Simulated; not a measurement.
# IrMn3N, PBE: a self-consistent calculation at fixed positions

Program: an electronic-structure code (development build), plane waves with its own PAW datasets. The cell is strained, with displaced atoms. It was generated, and needn't be a real material.

## Input

Lengths are in Å, energies in eV and positions fractional. Keys for the starting density, mixing and convergence are left out.

```yaml
crystal:
  lattice:
    - [3.861265, -0.035841, 0.039198]
    - [-0.035841, 3.639356, -0.112339]
    - [0.039198, -0.112339, 3.944759]
  atoms:
    - { symbol: Ir, position: [0.986918, 0.030381, 0.998037] }
    - { symbol: Mn, position: [0.98666, 0.468326, 0.508473] }
    - { symbol: Mn, position: [0.519063, 0.999748, 0.470384] }
    - { symbol: Mn, position: [0.489826, 0.486886, 0.988608] }
    - { symbol: "N", position: [0.500183, 0.528778, 0.505361] }
kpoints:
  mp_grid: { grid: [5, 5, 5], shift: [0.0, 0.0, 0.0] }
magnetization:
  spin_polarized: false
scf:
  occupations: { method: fermi_dirac, width: 0.0937 }
  lower_state_search: "off"
hamiltonian:
  pseudopotentials: { kind: paw }
  xc: pbe
basis:
  ecutwfc: 420
```

## Result

- Free energy: -24016.0780 eV per cell, -4803.2156 eV per atom (its zero depends on the PAW datasets)
- Energy extrapolated to zero smearing: -24015.9698 eV per cell
- Valence electrons: 67
- k-points at the start of the run: 63
- Spin: not polarised

Electrons near each atom are the smooth valence density's integral over a sphere (radii in Å: Ir 1.40, Mn 1.40, N 1.02). The spheres may overlap, only waves up to 11 Å⁻¹ are summed, and the values aren't ionic charges.

| Atom | Electrons |
|---|---|
| Ir 1 | 16.06 |
| Mn 2 | 15.31 |
| Mn 3 | 15.70 |
| Mn 4 | 15.19 |
| N 5 | 5.32 |

Long-wave Fourier components of the smooth valence density, as its integral over the cell times exp(-iG·r), in electrons:

| h k l | d, Å | Re | Im |
|---|---|---|---|
| 0 0 1 | 3.939 | -3.33 | -0.44 |
| 1 0 0 | 3.860 | -3.51 | 2.68 |
| 0 1 0 | 3.634 | -3.44 | -4.78 |
| 1 0 1 | 2.784 | 2.38 | -0.25 |
| 0 1 -1 | 2.753 | 1.90 | 1.88 |
| 1 0 -1 | 2.731 | 1.84 | -3.50 |
| 1 -1 0 | 2.671 | 1.83 | 5.04 |
| 1 1 0 | 2.622 | 2.21 | -1.65 |
| 0 1 1 | 2.596 | 1.87 | -4.02 |
| 1 -1 1 | 2.271 | 29.3 | 1.17 |
| 1 1 -1 | 2.213 | 28.1 | 0.43 |
| 1 -1 -1 | 2.154 | 27.5 | -2.50 |
| 1 1 1 | 2.154 | 27.7 | 4.02 |
| 0 0 2 | 1.969 | 28.9 | 2.93 |

This state isn't known to be the ground state.
